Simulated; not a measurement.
# Hf2Te2Ge2, a composed functional: a self-consistent calculation at fixed positions

Program: an electronic-structure code (development build), plane waves with its own PAW datasets. The cell is strained, with displaced atoms. It was generated, and needn't be a real material.

## Input

Lengths are in Å, energies in eV and positions fractional. Keys for the starting density, mixing and convergence are left out.

```yaml
crystal:
  lattice:
    - [3.816884, 0.029768, -0.036356]
    - [0.029768, 3.808007, 0.032184]
    - [-0.079851, 0.070689, 8.222805]
  atoms:
    - { symbol: Hf, position: [0.948673, 0.527913, 0.246514] }
    - { symbol: Hf, position: [0.497296, 0.956451, 0.770887] }
    - { symbol: Te, position: [0.989123, 0.433664, 0.630506] }
    - { symbol: Te, position: [0.517813, 0.066386, 0.359732] }
    - { symbol: Ge, position: [0.01537, 0.082029, 0.013793] }
    - { symbol: Ge, position: [0.529921, 0.555335, 0.029899] }
kpoints:
  mp_grid: { grid: [5, 5, 3], shift: [0.5, 0.0, 0.0] }
magnetization:
  spin_polarized: false
scf:
  occupations: { method: fermi_dirac, width: 0.0196 }
  lower_state_search: "off"
hamiltonian:
  pseudopotentials: { kind: paw }
  xc: { exchange: r2scan, correlation: pbesol }
basis:
  ecutwfc: 500
```

## Result

- Free energy: -54117.6026 eV per cell, -9019.6004 eV per atom (its zero depends on the PAW datasets)
- Energy extrapolated to zero smearing: -54117.6018 eV per cell
- Valence electrons: 112
- k-points at the start of the run: 38
- Spin: not polarised

Electrons near each atom are the smooth valence density's integral over a sphere (radii in Å: Hf 1.40, Te 1.40, Ge 1.40). The spheres may overlap, only waves up to 11 Å⁻¹ are summed, and the values aren't ionic charges.

| Atom | Electrons |
|---|---|
| Hf 1 | 24.35 |
| Hf 2 | 23.99 |
| Te 3 | 14.33 |
| Te 4 | 14.42 |
| Ge 5 | 13.33 |
| Ge 6 | 13.48 |

Long-wave Fourier components of the smooth valence density, as its integral over the cell times exp(-iG·r), in electrons:

| h k l | d, Å | Re | Im |
|---|---|---|---|
| 0 0 1 | 8.221 | 10.5 | -4.42 |
| 0 0 2 | 4.110 | -21.8 | -1.83 |
| 1 0 0 | 3.816 | -0.78 | 9.06 |
| 0 1 0 | 3.807 | -1.27 | -1.94 |
| 1 0 -1 | 3.487 | -9.41 | 19.8 |
| 0 1 1 | 3.478 | 0.08 | 28.2 |
| 1 0 1 | 3.436 | 4.73 | -20.1 |
| 0 1 -1 | 3.432 | 3.53 | -18.4 |
| 1 0 -2 | 2.824 | 1.47 | 16.4 |
| 0 1 2 | 2.817 | -0.94 | 15.1 |
| 1 0 2 | 2.770 | 2.37 | -25.1 |
| 0 1 -2 | 2.769 | 0.58 | -30.3 |
| 0 0 3 | 2.740 | 23.5 | -4.65 |
| 1 1 0 | 2.717 | -31.2 | -16.7 |

This state isn't known to be the ground state.
